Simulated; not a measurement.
# LiCaCe, LDA: a self-consistent calculation at fixed positions

Program: an electronic-structure code (development build), plane waves with its own PAW datasets. The cell is a known structure type with other elements put in, at an estimated volume. It was generated, and needn't be a real material.

## Input

Lengths are in Å, energies in eV and positions fractional. Keys for the starting density, mixing and convergence are left out.

```yaml
crystal:
  lattice:
    - [0.0, 5.439173, 0.0]
    - [5.439173, 0.0, 0.0]
    - [2.719587, 2.719587, -5.725091]
  atoms:
    - { symbol: Li, position: [0.0, 0.0, 0.0] }
    - { symbol: Ca, position: [0.25, 0.75, 0.5] }
    - { symbol: Ce, position: [0.5, 0.5, 0.0] }
kpoints:
  mp_grid: { grid: [4, 4, 3], shift: [0.5, 0.5, 0.0] }
magnetization:
  spin_polarized: false
scf:
  occupations: { method: cold, width: 0.0145 }
  lower_state_search: "off"
hamiltonian:
  pseudopotentials: { kind: paw }
  xc: lda
basis:
  ecutwfc: 420
```

## Result

- Free energy: -8367.9118 eV per cell, -2789.3039 eV per atom (its zero depends on the PAW datasets)
- Energy extrapolated to zero smearing: -8367.9110 eV per cell
- Valence electrons: 25
- k-points at the start of the run: 16
- Spin: not polarised

Electrons near each atom are the smooth valence density's integral over a sphere (radii in Å: Li 1.40, Ca 1.40, Ce 1.40). The spheres may overlap, only waves up to 11 Å⁻¹ are summed, and the values aren't ionic charges.

| Atom | Electrons |
|---|---|
| Li 1 | 2.34 |
| Ca 2 | 8.28 |
| Ce 3 | 9.21 |

Long-wave Fourier components of the smooth valence density, as its integral over the cell times exp(-iG·r), in electrons:

| h k l | d, Å | Re | Im |
|---|---|---|---|
| 0 0 1 | 5.725 | 3.21 | 0.00 |
| 0 1 0 | 4.913 | -5.58 | 7.50 |
| 0 1 1 | 4.913 | -5.58 | -7.50 |
| 1 0 0 | 4.913 | -5.58 | -7.50 |
| 1 0 1 | 4.913 | -5.58 | 7.50 |
| 1 -1 0 | 3.846 | 1.66 | 0.00 |
| 1 1 1 | 3.846 | 1.66 | 0.00 |
| 1 -1 1 | 3.193 | 12.7 | 0.00 |
| 1 -1 -1 | 3.193 | 12.7 | 0.00 |
| 1 1 0 | 3.193 | 12.7 | 0.00 |
| 1 1 2 | 3.193 | 12.7 | 0.00 |
| 0 1 2 | 3.124 | -3.15 | 5.53 |
| 0 1 -1 | 3.124 | -3.15 | -5.53 |
| 1 0 2 | 3.124 | -3.15 | -5.53 |

This state isn't known to be the ground state.
